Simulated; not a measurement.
# Hg4N4Be4Se4, r2SCAN: a self-consistent calculation at fixed positions

Program: an electronic-structure code (development build), plane waves with its own PAW datasets. The cell is a known structure type with other elements put in, at an estimated volume. It was generated, and needn't be a real material.

## Input

Lengths are in Å, energies in eV and positions fractional. Keys for the starting density, mixing and convergence are left out.

```yaml
crystal:
  lattice:
    - [9.665067, 0.0, 0.0]
    - [0.0, 4.022345, 0.0]
    - [0.0, 0.0, 9.893826]
  atoms:
    - { symbol: Hg, position: [0.155, 0.25, 0.609] }
    - { symbol: Hg, position: [0.345, 0.75, 0.109] }
    - { symbol: Hg, position: [0.655, 0.25, 0.891] }
    - { symbol: Hg, position: [0.845, 0.75, 0.391] }
    - { symbol: "N", position: [0.474, 0.25, 0.391] }
    - { symbol: "N", position: [0.026, 0.75, 0.891] }
    - { symbol: "N", position: [0.974, 0.25, 0.109] }
    - { symbol: "N", position: [0.526, 0.75, 0.609] }
    - { symbol: Be, position: [0.134, 0.25, 0.829] }
    - { symbol: Be, position: [0.366, 0.75, 0.329] }
    - { symbol: Be, position: [0.634, 0.25, 0.671] }
    - { symbol: Be, position: [0.866, 0.75, 0.171] }
    - { symbol: Se, position: [0.199, 0.25, 0.391] }
    - { symbol: Se, position: [0.301, 0.75, 0.891] }
    - { symbol: Se, position: [0.699, 0.25, 0.109] }
    - { symbol: Se, position: [0.801, 0.75, 0.609] }
kpoints:
  mp_grid: { grid: [2, 5, 2], shift: [0.0, 0.5, 0.5] }
magnetization:
  spin_polarized: false
scf:
  occupations: { method: fermi_dirac }
  lower_state_search: "off"
hamiltonian:
  pseudopotentials: { kind: paw }
  xc: r2scan
basis:
  ecutwfc: 500
```

## Result

- Free energy: -79111.0823 eV per cell, -4944.4426 eV per atom (its zero depends on the PAW datasets)
- Energy extrapolated to zero smearing: -79110.8840 eV per cell
- Valence electrons: 172
- k-points at the start of the run: 6
- Spin: not polarised

Electrons near each atom are the smooth valence density's integral over a sphere (radii in Å: Hg 1.40, N 1.02, Be 1.31, Se 1.40). The spheres may overlap, only waves up to 11 Å⁻¹ are summed, and the values aren't ionic charges.

| Atom | Electrons |
|---|---|
| Hg 1 | 18.88 |
| Hg 2 | 18.88 |
| Hg 3 | 18.88 |
| Hg 4 | 18.88 |
| N 5 | 4.20 |
| N 6 | 4.20 |
| N 7 | 4.20 |
| N 8 | 4.20 |
| Be 9 | 1.53 |
| Be 10 | 1.53 |
| Be 11 | 1.53 |
| Be 12 | 1.53 |
| Se 13 | 15.16 |
| Se 14 | 15.16 |
| Se 15 | 15.16 |
| Se 16 | 15.16 |

Long-wave Fourier components of the smooth valence density, as its integral over the cell times exp(-iG·r), in electrons:

| h k l | d, Å | Re | Im |
|---|---|---|---|
| 1 0 1 | 6.914 | -29.5 | 0.00 |
| 1 0 -1 | 6.914 | -29.5 | 0.00 |
| 0 0 2 | 4.947 | 24.4 | 0.00 |
| 2 0 0 | 4.832 | -51.5 | 0.00 |
| 1 0 2 | 4.404 | 2.67 | 0.00 |
| 1 0 -2 | 4.404 | -2.67 | 0.00 |
| 2 0 1 | 4.342 | 23.9 | 0.00 |
| 2 0 -1 | 4.342 | -23.9 | 0.00 |
| 0 1 1 | 3.726 | -0.96 | 0.00 |
| 0 1 -1 | 3.726 | 0.96 | 0.00 |
| 1 1 1 | 3.477 | 71.5 | 0.00 |
| 1 1 -1 | 3.477 | 71.5 | 0.00 |
| 1 -1 1 | 3.477 | -71.5 | 0.00 |
| 1 -1 -1 | 3.477 | -71.5 | 0.00 |

This state isn't known to be the ground state.
